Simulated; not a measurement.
# Nd4O11V4, PBE +U: a self-consistent calculation at fixed positions

Program: an electronic-structure code (development build), plane waves with its own PAW datasets. The cell is a crystal's, with a point defect. It was generated, and needn't be a real material. It carries a charge of -1 e.

## Input

Lengths are in Å, energies in eV and positions fractional. Keys for the starting density, mixing and convergence are left out.

```yaml
crystal:
  lattice:
    - [3.851034, 3.868936, -3.932078]
    - [-3.921154, 3.9154, 3.908421]
    - [3.972142, -0.046889, 4.006298]
  atoms:
    - { symbol: Nd, position: [0.002662, 0.00677, 0.002098], spin: 3.0 }
    - { symbol: Nd, position: [0.497134, 0.50666, 0.996019], spin: -3.0 }
    - { symbol: Nd, position: [0.760008, 0.254098, 0.495671], spin: -3.0 }
    - { symbol: Nd, position: [0.230662, 0.747184, 0.496276], spin: 3.0 }
    - { symbol: O, position: [0.372375, 0.120264, 0.254954] }
    - { symbol: O, position: [0.878513, 0.630458, 0.231379] }
    - { symbol: O, position: [0.133849, 0.384511, 0.760143] }
    - { symbol: O, position: [0.625409, 0.889592, 0.759795] }
    - { symbol: O, position: [0.366944, 0.118189, 0.746016] }
    - { symbol: O, position: [0.873307, 0.623151, 0.751133] }
    - { symbol: O, position: [0.141935, 0.393842, 0.242956] }
    - { symbol: O, position: [0.624263, 0.865496, 0.258054] }
    - { symbol: O, position: [0.01149, 0.995589, 0.503086] }
    - { symbol: O, position: [0.492588, 0.493382, 0.497718] }
    - { symbol: O, position: [0.742377, 0.246002, 0.003488] }
    - { symbol: V, position: [0.246086, 0.24467, 0.486378], spin: -2.0 }
    - { symbol: V, position: [0.748625, 0.736586, 0.500452], spin: 2.0 }
    - { symbol: V, position: [0.51129, 0.994785, 0.001205], spin: 2.0 }
    - { symbol: V, position: [0.000616, 0.498766, 0.001452], spin: -2.0 }
kpoints:
  mp_grid: { grid: [3, 3, 3], shift: [0.0, 0.0, 0.5] }
magnetization:
  spin_polarized: true
scf:
  occupations: { method: fermi_dirac, width: 0.0334 }
hamiltonian:
  pseudopotentials: { kind: paw }
  xc: pbe
  hubbard:
    sites:
      - { species: Nd, l: f, u_eff: 2.93 }
      - { species: V, l: d, u_eff: 5.57 }
    projectors: all-electron-ortho-atomic
total_charge: -1
basis:
  ecutwfc: 420
```

## Result

- Free energy: -47207.4608 eV per cell, -2484.6032 eV per atom (its zero depends on the PAW datasets)
- Energy extrapolated to zero smearing: -47207.4343 eV per cell
- Valence electrons: 175
- k-points at the start of the run: 14
- Spin: collinear
- Total spin moment of the cell: about -0.1 μB

Electrons near each atom are the smooth valence density's integral over a sphere (radii in Å: Nd 1.40, O 0.95, V 1.40). The spheres may overlap, only waves up to 11 Å⁻¹ are summed, and the values aren't ionic charges. The spin moments are the program's own, from other spheres that don't overlap.

| Atom | Electrons | Spin moment, μB |
|---|---|---|
| Nd 1 | 11.49 | 3.33 |
| Nd 2 | 11.47 | -3.26 |
| Nd 3 | 11.50 | -3.40 |
| Nd 4 | 11.50 | 3.23 |
| O 5 | 5.75 | 0.00 |
| O 6 | 5.77 | 0.01 |
| O 7 | 5.74 | 0.01 |
| O 8 | 5.76 | 0.00 |
| O 9 | 5.72 | -0.01 |
| O 10 | 5.78 | 0.00 |
| O 11 | 5.78 | 0.00 |
| O 12 | 5.76 | -0.01 |
| O 13 | 5.78 | -0.01 |
| O 14 | 5.78 | 0.01 |
| O 15 | 5.76 | 0.01 |
| V 16 | 13.29 | -1.45 |
| V 17 | 13.01 | 1.48 |
| V 18 | 13.10 | 1.42 |
| V 19 | 13.08 | -1.50 |

Long-wave Fourier components of the smooth valence density, as the integral over the cell of the density times exp(-iG·r), in electrons:

| h k l | d, Å | Re | Im |
|---|---|---|---|
| 0 1 0 | 6.387 | -1.10 | -4.53 |
| 1 0 0 | 6.336 | 1.62 | 4.41 |
| 0 0 1 | 5.641 | -4.43 | -1.57 |
| 1 -1 0 | 5.520 | 5.30 | -0.17 |
| 1 0 -1 | 4.253 | -0.11 | 6.38 |
| 0 1 -1 | 4.247 | 0.13 | -5.02 |
| 0 1 1 | 4.210 | -0.11 | -4.10 |
| 1 0 1 | 4.174 | -1.93 | 6.33 |
| 1 -1 -1 | 3.962 | -19.6 | 4.56 |
| 1 -1 1 | 3.928 | -19.6 | 3.30 |
| 1 1 0 | 3.892 | -29.5 | 0.55 |
| 1 -2 0 | 3.338 | -1.63 | -5.22 |
| 2 -1 0 | 3.316 | -1.12 | -8.78 |
| 1 1 -1 | 3.229 | -5.83 | 0.56 |

A later search on this cell and these settings reached a lower state, so the state above isn't the ground state. An open f shell has many self-consistent states, and a run often ends in a higher one.
